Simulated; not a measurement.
# INC7H4, a composed functional: a self-consistent calculation at fixed positions

Program: an electronic-structure code (development build), plane waves with its own PAW datasets. The cell is a known structure type with other elements put in, then strained and with its atoms displaced. It was generated, and needn't be a real material.

## Input

Lengths are in Å, energies in eV and positions fractional. Keys for the starting density, mixing and convergence are left out.

```yaml
crystal:
  lattice:
    - [4.977862, 4.447068, 0.050812]
    - [5.095154, -4.577035, -0.040438]
    - [0.087594, -0.04452, -4.287763]
  atoms:
    - { symbol: I, position: [0.110187, 0.113405, 0.575547] }
    - { symbol: "N", position: [0.424556, 0.427306, 0.79616] }
    - { symbol: C, position: [0.675668, 0.663602, 0.073334] }
    - { symbol: C, position: [0.581915, 0.87749, 0.135499] }
    - { symbol: C, position: [0.876672, 0.588983, 0.160608] }
    - { symbol: H, position: [0.445892, 0.931838, 0.076105] }
    - { symbol: H, position: [0.92887, 0.454955, 0.040022] }
    - { symbol: C, position: [0.698601, 0.010255, 0.297773] }
    - { symbol: C, position: [0.003971, 0.725599, 0.296562] }
    - { symbol: H, position: [0.644391, 0.162471, 0.359409] }
    - { symbol: H, position: [0.178664, 0.652504, 0.363049] }
    - { symbol: C, position: [0.922857, 0.919564, 0.390257] }
    - { symbol: C, position: [0.525572, 0.524981, 0.937762] }
kpoints:
  mp_grid: { grid: [3, 3, 4], shift: [0.5, 0.0, 0.0] }
magnetization:
  spin_polarized: false
scf:
  occupations: { method: fermi_dirac, width: 0.0768 }
  lower_state_search: "off"
hamiltonian:
  pseudopotentials: { kind: paw }
  xc: { exchange: r2scan, correlation: pbe }
basis:
  ecutwfc: 500
```

## Result

- Free energy: -9734.1978 eV per cell, -748.7844 eV per atom (its zero depends on the PAW datasets)
- Energy extrapolated to zero smearing: -9734.1978 eV per cell
- Valence electrons: 54
- k-points at the start of the run: 19
- Spin: not polarised

Electrons near each atom are the smooth valence density's integral over a sphere (radii in Å: I 1.40, N 1.02, C 1.06, H 0.66). The spheres may overlap, only waves up to 11 Å⁻¹ are summed, and the values aren't ionic charges.

| Atom | Electrons |
|---|---|
| I 1 | 15.14 |
| N 2 | 5.22 |
| C 3 | 4.30 |
| C 4 | 4.45 |
| C 5 | 4.49 |
| H 6 | 1.03 |
| H 7 | 0.87 |
| C 8 | 4.25 |
| C 9 | 4.32 |
| H 10 | 0.84 |
| H 11 | 0.70 |
| C 12 | 4.09 |
| C 13 | 4.65 |

Long-wave Fourier components of the smooth valence density, as its integral over the cell times exp(-iG·r), in electrons:

| h k l | d, Å | Re | Im |
|---|---|---|---|
| 0 1 0 | 6.805 | 7.54 | 1.16 |
| 1 0 0 | 6.635 | 7.20 | 1.14 |
| 1 1 0 | 5.034 | -0.23 | -5.84 |
| 1 -1 0 | 4.510 | 20.1 | -0.20 |
| 0 0 1 | 4.287 | -4.86 | -4.54 |
| 0 1 1 | 3.674 | -3.03 | 6.17 |
| 1 0 -1 | 3.605 | -26.6 | 11.4 |
| 1 0 1 | 3.597 | -3.45 | 6.39 |
| 0 1 -1 | 3.582 | -26.4 | 11.9 |
| 0 2 0 | 3.403 | 8.24 | -10.1 |
| 2 0 0 | 3.317 | 8.65 | -10.0 |
| 1 1 1 | 3.295 | 2.16 | 10.9 |
| 1 1 -1 | 3.234 | -11.8 | -5.66 |
| 1 2 0 | 3.172 | -7.33 | -10.4 |

This state isn't known to be the ground state.
